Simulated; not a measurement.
# YbBiAu, HSE06: a self-consistent calculation at fixed positions

Program: an electronic-structure code (development build), plane waves with its own PAW datasets. The cell is strained, with displaced atoms. It was generated, and needn't be a real material.

## Input

Lengths are in Å, energies in eV and positions fractional. Keys for the starting density, mixing and convergence are left out.

```yaml
crystal:
  lattice:
    - [0.006849, 3.423946, 3.411094]
    - [3.407556, 0.011503, 3.40644]
    - [3.414267, 3.426002, 0.004793]
  atoms:
    - { symbol: Yb, position: [0.25857, 0.255342, 0.227721], spin: 1.0 }
    - { symbol: Bi, position: [0.495123, 0.505789, 0.489838] }
    - { symbol: Au, position: [0.006414, 0.012563, 0.995506] }
kpoints:
  mp_grid: { grid: [5, 5, 5], shift: [0, 0, 0] }
magnetization:
  spin_polarized: true
scf:
  occupations: { method: fermi_dirac }
hamiltonian:
  pseudopotentials: { kind: paw }
  xc: hse06
basis:
  ecutwfc: 420
```

## Result

- Free energy: -39346.8091 eV per cell, -13115.6030 eV per atom (its zero depends on the PAW datasets)
- Energy extrapolated to zero smearing: -39346.7737 eV per cell
- Valence electrons: 58
- k-points at the start of the run: 63
- Spin: collinear
- Total spin moment of the cell: about 0.7 μB

Electrons near each atom are the smooth valence density's integral over a sphere (radii in Å: Yb 1.40, Bi 1.40, Au 1.40). The spheres may overlap, only waves up to 11 Å⁻¹ are summed, and the values aren't ionic charges. The spin moments are the program's own, from other spheres that don't overlap.

| Atom | Electrons | Spin moment, μB |
|---|---|---|
| Yb 1 | 22.00 | 0.82 |
| Bi 2 | 13.03 | -0.04 |
| Au 3 | 17.86 | -0.03 |

Long-wave Fourier components of the smooth valence density, as its integral over the cell times exp(-iG·r), in electrons:

| h k l | d, Å | Re | Im |
|---|---|---|---|
| 1 1 1 | 3.948 | 3.09 | 16.7 |
| 0 0 1 | 3.940 | 6.73 | -18.7 |
| 1 0 0 | 3.937 | 3.10 | -19.4 |
| 0 1 0 | 3.930 | 3.45 | -19.3 |
| 1 0 1 | 3.419 | 4.58 | -0.82 |
| 0 1 1 | 3.408 | 4.61 | -2.28 |
| 1 1 0 | 3.406 | 4.51 | -0.07 |
| 1 1 2 | 2.418 | 29.0 | 2.82 |
| 2 1 1 | 2.417 | 29.2 | -0.71 |
| 0 1 -1 | 2.410 | 28.9 | -4.00 |
| 1 2 1 | 2.409 | 29.1 | -1.18 |
| 1 0 -1 | 2.409 | 28.9 | -3.53 |
| 1 -1 0 | 2.409 | 29.2 | 0.47 |
| 2 1 2 | 2.064 | 4.56 | -13.5 |

This state isn't known to be the ground state.
